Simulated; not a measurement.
# Y2F4Cu2, PBE: a self-consistent calculation at fixed positions

Program: an electronic-structure code (development build), plane waves with its own PAW datasets. The cell is a known structure type with other elements put in, at an estimated volume. It was generated, and needn't be a real material.

## Input

Lengths are in Å, energies in eV and positions fractional. Keys for the starting density, mixing and convergence are left out.

```yaml
crystal:
  lattice:
    - [1.855778, 3.214297, 0.0]
    - [-1.855778, 3.214297, 0.0]
    - [0.0, 0.0, 11.960003]
  atoms:
    - { symbol: "Y", position: [0.0, 0.0, 0.0] }
    - { symbol: "Y", position: [0.0, 0.0, 0.5] }
    - { symbol: F, position: [0.3333, 0.3334, 0.0905] }
    - { symbol: F, position: [0.6666, 0.6667, 0.5905] }
    - { symbol: F, position: [0.3333, 0.3334, 0.4095] }
    - { symbol: F, position: [0.6667, 0.6667, 0.9095] }
    - { symbol: Cu, position: [0.3333, 0.3334, 0.25] }
    - { symbol: Cu, position: [0.6666, 0.6667, 0.75] }
kpoints:
  mp_grid: { grid: [6, 6, 2], shift: [0.0, 0.0, 0.5] }
magnetization:
  spin_polarized: false
scf:
  occupations: { method: gaussian, width: 0.0116 }
  lower_state_search: "off"
hamiltonian:
  pseudopotentials: { kind: paw }
  xc: pbe
total_charge: -2
basis:
  ecutwfc: 420
```

## Result

- Free energy: -24163.7605 eV per cell, -3020.4701 eV per atom (its zero depends on the PAW datasets)
- Energy extrapolated to zero smearing: -24163.7594 eV per cell
- Valence electrons: 90
- k-points at the start of the run: 36
- Spin: not polarised

Electrons near each atom are the smooth valence density's integral over a sphere (radii in Å: Y 1.40, F 0.96, Cu 1.40). The spheres may overlap, only waves up to 11 Å⁻¹ are summed, and the values aren't ionic charges.

| Atom | Electrons |
|---|---|
| Y 1 | 9.10 |
| Y 2 | 9.10 |
| F 3 | 6.78 |
| F 4 | 6.78 |
| F 5 | 6.78 |
| F 6 | 6.78 |
| Cu 7 | 18.75 |
| Cu 8 | 18.75 |

Long-wave Fourier components of the smooth valence density, as its integral over the cell times exp(-iG·r), in electrons:

| h k l | d, Å | Re | Im |
|---|---|---|---|
| 0 0 2 | 5.980 | -7.10 | 0.00 |
| 0 1 0 | 3.214 | -14.8 | 0.01 |
| 1 0 0 | 3.214 | -14.8 | -0.01 |
| 1 1 0 | 3.214 | -14.8 | 0.00 |
| 0 1 1 | 3.104 | -35.7 | 0.01 |
| 0 1 -1 | 3.104 | 35.7 | -0.01 |
| 1 0 1 | 3.104 | -35.7 | -0.01 |
| 1 0 -1 | 3.104 | 35.7 | 0.01 |
| 1 1 1 | 3.104 | 35.7 | 0.00 |
| 1 1 -1 | 3.104 | -35.7 | 0.00 |
| 0 0 4 | 2.990 | 26.0 | 0.00 |
| 0 1 2 | 2.831 | 19.6 | 0.00 |
| 0 1 -2 | 2.831 | 19.6 | 0.00 |
| 1 0 2 | 2.831 | 19.6 | 0.01 |

This state isn't known to be the ground state.
